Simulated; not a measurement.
# Li4O8W2, a composed functional: a self-consistent calculation at fixed positions

Program: an electronic-structure code (development build), plane waves with its own PAW datasets. The cell is strained, with displaced atoms. It was generated, and needn't be a real material.

## Input

Lengths are in Å, energies in eV and positions fractional. Keys for the starting density, mixing and convergence are left out.

```yaml
crystal:
  lattice:
    - [4.903827, 2.967456, 0.092884]
    - [4.878156, -2.925344, 0.035251]
    - [-0.016388, -0.04818, -5.22515]
  atoms:
    - { symbol: Li, position: [0.201215, 0.449975, 0.800517] }
    - { symbol: Li, position: [0.527266, 0.810583, 0.694191] }
    - { symbol: Li, position: [0.80974, 0.536702, 0.190657] }
    - { symbol: Li, position: [0.457755, 0.191614, 0.305655] }
    - { symbol: O, position: [0.484659, 0.233535, 0.621375] }
    - { symbol: O, position: [0.766098, 0.514321, 0.874456] }
    - { symbol: O, position: [0.505279, 0.758769, 0.379802] }
    - { symbol: O, position: [0.224347, 0.487872, 0.116879] }
    - { symbol: O, position: [0.029462, 0.180613, 0.432368] }
    - { symbol: O, position: [0.813038, 0.974784, 0.062585] }
    - { symbol: O, position: [0.974857, 0.811206, 0.566174] }
    - { symbol: O, position: [0.1872, 0.033103, 0.935643] }
    - { symbol: W, position: [0.833325, 0.160306, 0.753059] }
    - { symbol: W, position: [0.174323, 0.828665, 0.25147] }
kpoints:
  mp_grid: { grid: [4, 4, 4], shift: [0.5, 0.0, 0.5] }
magnetization:
  spin_polarized: false
scf:
  occupations: { method: cold, width: 0.0508 }
  lower_state_search: "off"
hamiltonian:
  pseudopotentials: { kind: paw }
  xc: { exchange: r2scan, correlation: pbe }
basis:
  ecutwfc: 500
```

## Result

- Free energy: -26169.6423 eV per cell, -1869.2602 eV per atom (its zero depends on the PAW datasets)
- Energy extrapolated to zero smearing: -26169.6423 eV per cell
- Valence electrons: 88
- k-points at the start of the run: 32
- Spin: not polarised

Electrons near each atom are the smooth valence density's integral over a sphere (radii in Å: Li 1.40, O 0.95, W 1.40). The spheres may overlap, only waves up to 11 Å⁻¹ are summed, and the values aren't ionic charges.

| Atom | Electrons |
|---|---|
| Li 1 | 4.18 |
| Li 2 | 4.06 |
| Li 3 | 3.94 |
| Li 4 | 4.00 |
| O 5 | 5.77 |
| O 6 | 5.75 |
| O 7 | 5.80 |
| O 8 | 5.75 |
| O 9 | 5.75 |
| O 10 | 5.77 |
| O 11 | 5.75 |
| O 12 | 5.76 |
| W 13 | 12.77 |
| W 14 | 12.87 |

Long-wave Fourier components of the smooth valence density, as its integral over the cell times exp(-iG·r), in electrons:

| h k l | d, Å | Re | Im |
|---|---|---|---|
| 0 0 1 | 5.224 | 0.17 | 0.34 |
| 1 0 0 | 5.066 | 12.5 | -0.97 |
| 0 1 0 | 5.028 | 12.7 | 0.06 |
| 1 1 0 | 4.891 | 16.2 | -0.06 |
| 1 0 -1 | 3.682 | 20.5 | 0.61 |
| 0 1 1 | 3.637 | 11.0 | -0.13 |
| 0 1 -1 | 3.608 | -19.4 | -0.97 |
| 1 1 -1 | 3.599 | 0.04 | 0.45 |
| 1 0 1 | 3.593 | -10.8 | 0.54 |
| 1 1 1 | 3.542 | -1.32 | -0.26 |
| 1 -1 0 | 2.946 | 1.32 | 0.29 |
| 2 1 0 | 2.863 | 14.4 | 0.85 |
| 1 2 0 | 2.843 | 16.4 | 0.97 |
| 0 0 2 | 2.612 | -5.22 | 0.34 |

This state isn't known to be the ground state.
